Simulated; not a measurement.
# Ba, r2SCAN: a self-consistent calculation at fixed positions

Program: an electronic-structure code (development build), plane waves with its own PAW datasets. The system is an isolated atom, molecule or cluster in a periodic box.

## Input

Lengths are in Å, energies in eV and positions fractional. Keys for the starting density, mixing and convergence are left out.

```yaml
crystal:
  lattice:
    - [8.552564, 0.0, 0.0]
    - [0.0, 8.767971, 0.0]
    - [0.0, 0.0, 10.998833]
  atoms:
    - { symbol: Ba, position: [0.18141, 0.25537, 0.120621] }
kpoints:
  mp_grid: { grid: [1, 1, 1], shift: [0.0, 0.0, 0.0] }
magnetization:
  spin_polarized: false
scf:
  occupations: { method: fermi_dirac, width: 0.0113 }
  lower_state_search: "off"
hamiltonian:
  pseudopotentials: { kind: paw }
  xc: r2scan
basis:
  ecutwfc: 500
```

## Result

- Free energy: -5962.7180 eV per cell, -5962.7180 eV per atom (its zero depends on the PAW datasets)
- Energy extrapolated to zero smearing: -5962.7180 eV per cell
- Valence electrons: 10
- k-points at the start of the run: 1
- Spin: not polarised

Electrons near each atom are the smooth valence density's integral over a sphere (radii in Å: Ba 1.40). The spheres may overlap, only waves up to 11 Å⁻¹ are summed, and the values aren't ionic charges.

| Atom | Electrons |
|---|---|
| Ba 1 | 7.18 |

Long-wave Fourier components of the smooth valence density, as its integral over the cell times exp(-iG·r), in electrons:

| h k l | d, Å | Re | Im |
|---|---|---|---|
| 0 0 1 | 10.999 | 6.44 | -6.09 |
| 0 1 0 | 8.768 | -0.28 | -8.19 |
| 1 0 0 | 8.553 | 3.38 | -7.36 |
| 0 1 1 | 6.856 | -5.29 | -5.23 |
| 0 1 -1 | 6.856 | 4.93 | -5.57 |
| 1 0 1 | 6.752 | -2.37 | -6.98 |
| 1 0 -1 | 6.752 | 6.83 | -2.74 |
| 1 1 0 | 6.122 | -6.40 | -2.68 |
| 1 -1 0 | 6.122 | 6.20 | 3.11 |
| 0 0 2 | 5.499 | 0.36 | -6.64 |
| 1 1 1 | 5.349 | -5.99 | 2.26 |
| 1 1 -1 | 5.349 | -2.58 | -5.86 |
| 1 -1 1 | 5.349 | 6.13 | -1.85 |
| 1 -1 -1 | 5.349 | 2.18 | 6.02 |

This state isn't known to be the ground state.
